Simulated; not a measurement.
# Co4La4Ga2, PBE: a self-consistent calculation at fixed positions

Program: an electronic-structure code (development build), plane waves with its own PAW datasets. The cell is a known structure type with other elements put in, at an estimated volume. It was generated, and needn't be a real material.

## Input

Lengths are in Å, energies in eV and positions fractional. Keys for the starting density, mixing and convergence are left out.

```yaml
crystal:
  lattice:
    - [4.906943, 2.868478, 0.0]
    - [4.906943, -2.868478, 0.0]
    - [1.904855, 0.0, -7.702944]
  atoms:
    - { symbol: Co, position: [0.28106, 0.99858, 0.99405] }
    - { symbol: Co, position: [0.00142, 0.71894, 0.50595] }
    - { symbol: Co, position: [0.71894, 0.00142, 0.00595] }
    - { symbol: Co, position: [0.99858, 0.28106, 0.49405] }
    - { symbol: La, position: [0.50019, 0.20831, 0.64571] }
    - { symbol: La, position: [0.79169, 0.49981, 0.85429] }
    - { symbol: La, position: [0.49981, 0.79169, 0.35429] }
    - { symbol: La, position: [0.20831, 0.50019, 0.14571] }
    - { symbol: Ga, position: [0.1252, 0.8748, 0.75] }
    - { symbol: Ga, position: [0.8748, 0.1252, 0.25] }
kpoints:
  mp_grid: { grid: [4, 4, 3], shift: [0.0, 0.0, 0.0] }
magnetization:
  spin_polarized: false
scf:
  occupations: { method: methfessel_paxton, width: 0.0443 }
  lower_state_search: "off"
hamiltonian:
  pseudopotentials: { kind: paw }
  xc: pbe
basis:
  ecutwfc: 420
```

## Result

- Free energy: -53073.7105 eV per cell, -5307.3710 eV per atom (its zero depends on the PAW datasets)
- Energy extrapolated to zero smearing: -53073.7104 eV per cell
- Valence electrons: 138
- k-points at the start of the run: 17
- Spin: not polarised

Electrons near each atom are the smooth valence density's integral over a sphere (radii in Å: Co 1.39, La 1.40, Ga 1.40). The spheres may overlap, only waves up to 11 Å⁻¹ are summed, and the values aren't ionic charges.

| Atom | Electrons |
|---|---|
| Co 1 | 16.58 |
| Co 2 | 16.58 |
| Co 3 | 16.58 |
| Co 4 | 16.58 |
| La 5 | 8.30 |
| La 6 | 8.30 |
| La 7 | 8.30 |
| La 8 | 8.30 |
| Ga 9 | 12.08 |
| Ga 10 | 12.08 |

Long-wave Fourier components of the smooth valence density, as its integral over the cell times exp(-iG·r), in electrons:

| h k l | d, Å | Re | Im |
|---|---|---|---|
| 0 1 0 | 4.915 | 29.4 | 0.00 |
| 1 0 0 | 4.915 | 29.4 | 0.00 |
| 1 1 0 | 4.763 | 3.69 | 0.00 |
| 0 1 1 | 4.397 | 18.8 | 0.00 |
| 1 0 1 | 4.397 | -18.8 | 0.00 |
| 0 1 -1 | 3.929 | 31.7 | 0.00 |
| 1 0 -1 | 3.929 | -31.7 | 0.00 |
| 0 0 2 | 3.852 | 29.7 | 0.00 |
| 1 1 2 | 3.424 | -5.80 | 0.00 |
| 0 1 2 | 3.232 | 2.84 | 0.00 |
| 1 0 2 | 3.232 | 2.84 | 0.00 |
| 1 -1 0 | 2.869 | -13.9 | 0.00 |
| 0 1 -2 | 2.864 | 13.8 | 0.00 |
| 1 0 -2 | 2.864 | 13.8 | 0.00 |

This state isn't known to be the ground state.
